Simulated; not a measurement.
# Cd4Ce4, PBE: a self-consistent calculation at fixed positions

Program: an electronic-structure code (development build), plane waves with its own PAW datasets. The cell is strained, with displaced atoms. It was generated, and needn't be a real material.

## Input

Lengths are in Å, energies in eV and positions fractional. Keys for the starting density, mixing and convergence are left out.

```yaml
crystal:
  lattice:
    - [7.639134, 3.792674, -0.010023]
    - [-0.019088, 7.623525, -0.011732]
    - [-0.002079, -0.005866, 3.807379]
  atoms:
    - { symbol: Cd, position: [0.935775, 0.000863, 0.98139] }
    - { symbol: Cd, position: [0.015125, 0.445067, 0.036654] }
    - { symbol: Cd, position: [0.47753, 0.260169, 0.002826] }
    - { symbol: Cd, position: [0.474513, 0.770177, 0.984756] }
    - { symbol: Ce, position: [0.239373, 0.091321, 0.435491] }
    - { symbol: Ce, position: [0.25161, 0.579638, 0.485339] }
    - { symbol: Ce, position: [0.741799, 0.408772, 0.440486] }
    - { symbol: Ce, position: [0.722993, 0.884504, 0.562379] }
kpoints:
  mp_grid: { grid: [3, 3, 5], shift: [0.5, 0.0, 0.0] }
magnetization:
  spin_polarized: true
scf:
  occupations: { method: fermi_dirac }
hamiltonian:
  pseudopotentials: { kind: paw }
  xc: pbe
basis:
  ecutwfc: 420
```

## Result

- Free energy: -59320.3814 eV per cell, -7415.0477 eV per atom (its zero depends on the PAW datasets)
- Energy extrapolated to zero smearing: -59319.8864 eV per cell
- Valence electrons: 128
- k-points at the start of the run: 23
- Spin: collinear
- Total spin moment of the cell: about 5.0 μB

Electrons near each atom are the smooth valence density's integral over a sphere (radii in Å: Cd 1.40, Ce 1.40). The spheres may overlap, only waves up to 11 Å⁻¹ are summed, and the values aren't ionic charges. The spin moments are the program's own, from other spheres that don't overlap.

| Atom | Electrons | Spin moment, μB |
|---|---|---|
| Cd 1 | 18.83 | 0.02 |
| Cd 2 | 18.90 | 0.03 |
| Cd 3 | 18.87 | 0.02 |
| Cd 4 | 18.91 | 0.03 |
| Ce 5 | 9.38 | 0.91 |
| Ce 6 | 9.34 | 0.95 |
| Ce 7 | 9.35 | 0.94 |
| Ce 8 | 9.38 | 0.91 |

Long-wave Fourier components of the smooth valence density, as its integral over the cell times exp(-iG·r), in electrons:

| h k l | d, Å | Re | Im |
|---|---|---|---|
| 1 0 0 | 7.649 | -2.84 | -0.18 |
| 0 1 0 | 6.837 | 0.97 | -5.87 |
| 1 1 0 | 6.809 | -3.57 | 0.70 |
| 1 -1 0 | 4.248 | 0.06 | 13.5 |
| 2 1 0 | 4.229 | -2.49 | 6.92 |
| 2 0 0 | 3.824 | 30.3 | 14.0 |
| 1 2 0 | 3.812 | 34.6 | 8.98 |
| 0 0 1 | 3.807 | 37.3 | -3.55 |
| 0 2 0 | 3.418 | 5.50 | 15.6 |
| 1 0 -1 | 3.410 | 3.10 | 3.65 |
| 1 0 1 | 3.407 | -4.02 | -2.90 |
| 2 2 0 | 3.405 | -12.3 | 13.0 |
| 0 1 -1 | 3.330 | 9.11 | -12.2 |
| 1 1 -1 | 3.328 | 3.84 | -0.18 |

This state isn't known to be the ground state. An open f shell has many self-consistent states, and a run often ends in a higher one.
